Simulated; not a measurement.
# ThAg2, r2SCAN: a self-consistent calculation at fixed positions

Program: an electronic-structure code (development build), plane waves with its own PAW datasets. The cell is strained, with displaced atoms. It was generated, and needn't be a real material.

## Input

Lengths are in Å, energies in eV and positions fractional. Keys for the starting density, mixing and convergence are left out.

```yaml
crystal:
  lattice:
    - [2.449722, 4.235068, -0.004198]
    - [-2.446772, 4.233365, -0.00155]
    - [-0.001836, -0.002301, 3.394356]
  atoms:
    - { symbol: Th, position: [0.050728, 0.977863, 0.96603] }
    - { symbol: Ag, position: [0.390073, 0.272498, 0.467469] }
    - { symbol: Ag, position: [0.748862, 0.56616, 0.546071] }
kpoints:
  mp_grid: { grid: [4, 4, 5], shift: [0.5, 0.0, 0.0] }
magnetization:
  spin_polarized: false
scf:
  occupations: { method: methfessel_paxton, width: 0.188 }
  lower_state_search: "off"
hamiltonian:
  pseudopotentials: { kind: paw }
  xc: r2scan
basis:
  ecutwfc: 500
```

## Result

- Free energy: -28452.6154 eV per cell, -9484.2051 eV per atom (its zero depends on the PAW datasets)
- Energy extrapolated to zero smearing: -28452.6153 eV per cell
- Valence electrons: 50
- k-points at the start of the run: 40
- Spin: not polarised

Electrons near each atom are the smooth valence density's integral over a sphere (radii in Å: Th 1.40, Ag 1.40). The spheres may overlap, only waves up to 11 Å⁻¹ are summed, and the values aren't ionic charges.

| Atom | Electrons |
|---|---|
| Th 1 | 8.51 |
| Ag 2 | 18.18 |
| Ag 3 | 18.21 |

Long-wave Fourier components of the smooth valence density, as the integral over the cell of the density times exp(-iG·r), in electrons:

| h k l | d, Å | Re | Im |
|---|---|---|---|
| 1 0 0 | 4.240 | -5.77 | 3.54 |
| 0 1 0 | 4.238 | -9.76 | -8.13 |
| 1 1 0 | 4.234 | -7.72 | -2.17 |
| 0 0 1 | 3.394 | -22.1 | 2.13 |
| 1 0 -1 | 2.652 | 15.8 | -6.99 |
| 1 1 -1 | 2.650 | 7.76 | -0.47 |
| 0 1 1 | 2.650 | 10.6 | 4.97 |
| 0 1 -1 | 2.649 | 17.9 | 9.13 |
| 1 0 1 | 2.648 | 6.68 | -2.33 |
| 1 1 1 | 2.647 | 17.9 | 0.53 |
| 1 -1 0 | 2.448 | 14.1 | -17.7 |
| 2 1 0 | 2.446 | 21.7 | -8.63 |
| 1 2 0 | 2.445 | 19.6 | 11.2 |
| 2 0 0 | 2.120 | -6.19 | 7.91 |

This state isn't known to be the ground state.
